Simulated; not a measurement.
# Cu4Te6Zr2, PBEsol +U: a self-consistent calculation at fixed positions

Program: an electronic-structure code (development build), plane waves with its own PAW datasets. The cell is a known structure type with other elements put in, then strained and with its atoms displaced. It was generated, and needn't be a real material.

## Input

Lengths are in Å, energies in eV and positions fractional. Keys for the starting density, mixing and convergence are left out.

```yaml
crystal:
  lattice:
    - [-0.010891, 3.980843, 0.025441]
    - [9.884919, -2.017538, -0.084119]
    - [0.930938, -0.047347, -7.043343]
  atoms:
    - { symbol: Cu, position: [0.973537, 0.905842, 0.18276] }
    - { symbol: Cu, position: [0.061203, 0.094733, 0.857337] }
    - { symbol: Te, position: [0.392907, 0.830194, 0.3742] }
    - { symbol: Te, position: [0.584261, 0.175145, 0.640031] }
    - { symbol: Te, position: [0.234929, 0.499669, 0.797812] }
    - { symbol: Te, position: [0.769629, 0.522054, 0.173493] }
    - { symbol: Cu, position: [0.302349, 0.568853, 0.425555] }
    - { symbol: Cu, position: [0.762789, 0.429312, 0.588631] }
    - { symbol: Te, position: [0.845377, 0.837267, 0.817848] }
    - { symbol: Te, position: [0.132791, 0.165412, 0.164003] }
    - { symbol: Zr, position: [0.329739, 0.712773, 0.053997] }
    - { symbol: Zr, position: [0.726773, 0.293831, 0.953828] }
kpoints:
  mp_grid: { grid: [5, 2, 3], shift: [0.0, 0.0, 0.5] }
magnetization:
  spin_polarized: false
scf:
  occupations: { method: fermi_dirac, width: 0.0419 }
  lower_state_search: "off"
hamiltonian:
  pseudopotentials: { kind: paw }
  xc: pbesol
  hubbard:
    projectors: all-electron-ortho-atomic
    sites: [{ species: Zr, l: d, u_eff: 3.56 }]
basis:
  ecutwfc: 420
```

## Result

- Free energy: -76017.7175 eV per cell, -6334.8098 eV per atom (its zero depends on the PAW datasets)
- Energy extrapolated to zero smearing: -76017.7174 eV per cell
- Valence electrons: 196
- k-points at the start of the run: 16
- Spin: not polarised

Electrons near each atom are the smooth valence density's integral over a sphere (radii in Å: Cu 1.40, Te 1.40, Zr 1.40). The spheres may overlap, only waves up to 11 Å⁻¹ are summed, and the values aren't ionic charges.

| Atom | Electrons |
|---|---|
| Cu 1 | 18.83 |
| Cu 2 | 18.86 |
| Te 3 | 14.34 |
| Te 4 | 14.33 |
| Te 5 | 14.34 |
| Te 6 | 14.33 |
| Cu 7 | 18.61 |
| Cu 8 | 18.73 |
| Te 9 | 14.27 |
| Te 10 | 14.42 |
| Zr 11 | 10.20 |
| Zr 12 | 10.23 |

Eigenvalues of the Hubbard occupation matrices (for one spin):

- Zr 11 4d: 0.18 0.30 0.30 0.36 0.43
- Zr 12 4d: 0.20 0.25 0.33 0.40 0.41

Long-wave Fourier components of the smooth valence density, as its integral over the cell times exp(-iG·r), in electrons:

| h k l | d, Å | Re | Im |
|---|---|---|---|
| 0 1 0 | 9.785 | -8.70 | 1.55 |
| 0 0 1 | 7.036 | 11.7 | 1.18 |
| 0 1 1 | 6.128 | 54.7 | -6.97 |
| 0 1 -1 | 5.372 | -2.37 | 0.19 |
| 0 2 0 | 4.892 | 17.6 | -1.91 |
| 0 2 1 | 4.305 | -8.88 | -5.26 |
| 1 -1 0 | 3.904 | 9.56 | 0.71 |
| 1 0 0 | 3.898 | 19.9 | -2.10 |
| 0 2 -1 | 3.780 | -16.3 | -5.99 |
| 0 0 2 | 3.518 | -15.6 | -2.33 |
| 1 -1 -1 | 3.473 | 36.2 | 3.38 |
| 0 1 2 | 3.466 | -41.5 | 2.49 |
| 1 0 1 | 3.432 | 17.1 | -0.20 |
| 1 -2 0 | 3.404 | 56.5 | -7.21 |

This state isn't known to be the ground state.
